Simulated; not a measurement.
# NdV2Ni, HSE06: a self-consistent calculation at fixed positions

Program: an electronic-structure code (development build), plane waves with its own PAW datasets. The cell is a known structure type with other elements put in, at an estimated volume. It was generated, and needn't be a real material.

## Input

Lengths are in Å, energies in eV and positions fractional. Keys for the starting density, mixing and convergence are left out.

```yaml
crystal:
  lattice:
    - [4.223807, 0.0, 0.0]
    - [0.0, 4.223807, 0.0]
    - [0.0, 0.0, 3.534562]
  atoms:
    - { symbol: Nd, position: [0.5, 0.5, 0.5] }
    - { symbol: V, position: [0.5, 0.0, 0.0] }
    - { symbol: V, position: [0.0, 0.5, 0.0] }
    - { symbol: Ni, position: [0.0, 0.0, 0.0] }
kpoints:
  mp_grid: { grid: [3, 3, 3], shift: [0, 0, 0] }
magnetization:
  spin_polarized: false
scf:
  occupations: { method: methfessel_paxton, width: 0.0822 }
hamiltonian:
  pseudopotentials: { kind: paw }
  xc: hse06
basis:
  ecutwfc: 420
```

## Result

The hybrid ran on the mesh above. Its free energy and density were then corrected to a 4×4×5 mesh, by adding the change that a PBE run showed between the two meshes.

- Free energy: -18984.1766 eV per cell, -4746.0441 eV per atom (its zero depends on the PAW datasets)
- Valence electrons: 58
- k-points at the start of the run: 6
- Spin: not polarised

Electrons near each atom are the smooth valence density's integral over a sphere (radii in Å: Nd 1.40, V 1.40, Ni 1.38). The spheres may overlap, only waves up to 11 Å⁻¹ are summed, and the values aren't ionic charges.

| Atom | Electrons |
|---|---|
| Nd 1 | 11.95 |
| V 2 | 12.80 |
| V 3 | 12.80 |
| Ni 4 | 18.65 |

Long-wave Fourier components of the smooth valence density, as its integral over the cell times exp(-iG·r), in electrons:

| h k l | d, Å | Re | Im |
|---|---|---|---|
| 0 1 0 | 4.224 | 6.30 | 0.00 |
| 1 0 0 | 4.224 | 6.30 | 0.00 |
| 0 0 1 | 3.535 | 25.4 | 0.00 |
| 1 1 0 | 2.987 | 3.52 | 0.00 |
| 1 -1 0 | 2.987 | 3.52 | 0.00 |
| 0 1 1 | 2.711 | 18.4 | 0.00 |
| 0 1 -1 | 2.711 | 18.4 | 0.00 |
| 1 0 1 | 2.711 | 18.4 | 0.00 |
| 1 0 -1 | 2.711 | 18.4 | 0.00 |
| 1 1 1 | 2.281 | -5.59 | 0.00 |
| 1 1 -1 | 2.281 | -5.59 | 0.00 |
| 1 -1 1 | 2.281 | -5.59 | 0.00 |
| 1 -1 -1 | 2.281 | -5.59 | 0.00 |
| 0 2 0 | 2.112 | 26.3 | 0.00 |

A later search on this cell and these settings reached a lower state, so the state above isn't the ground state.
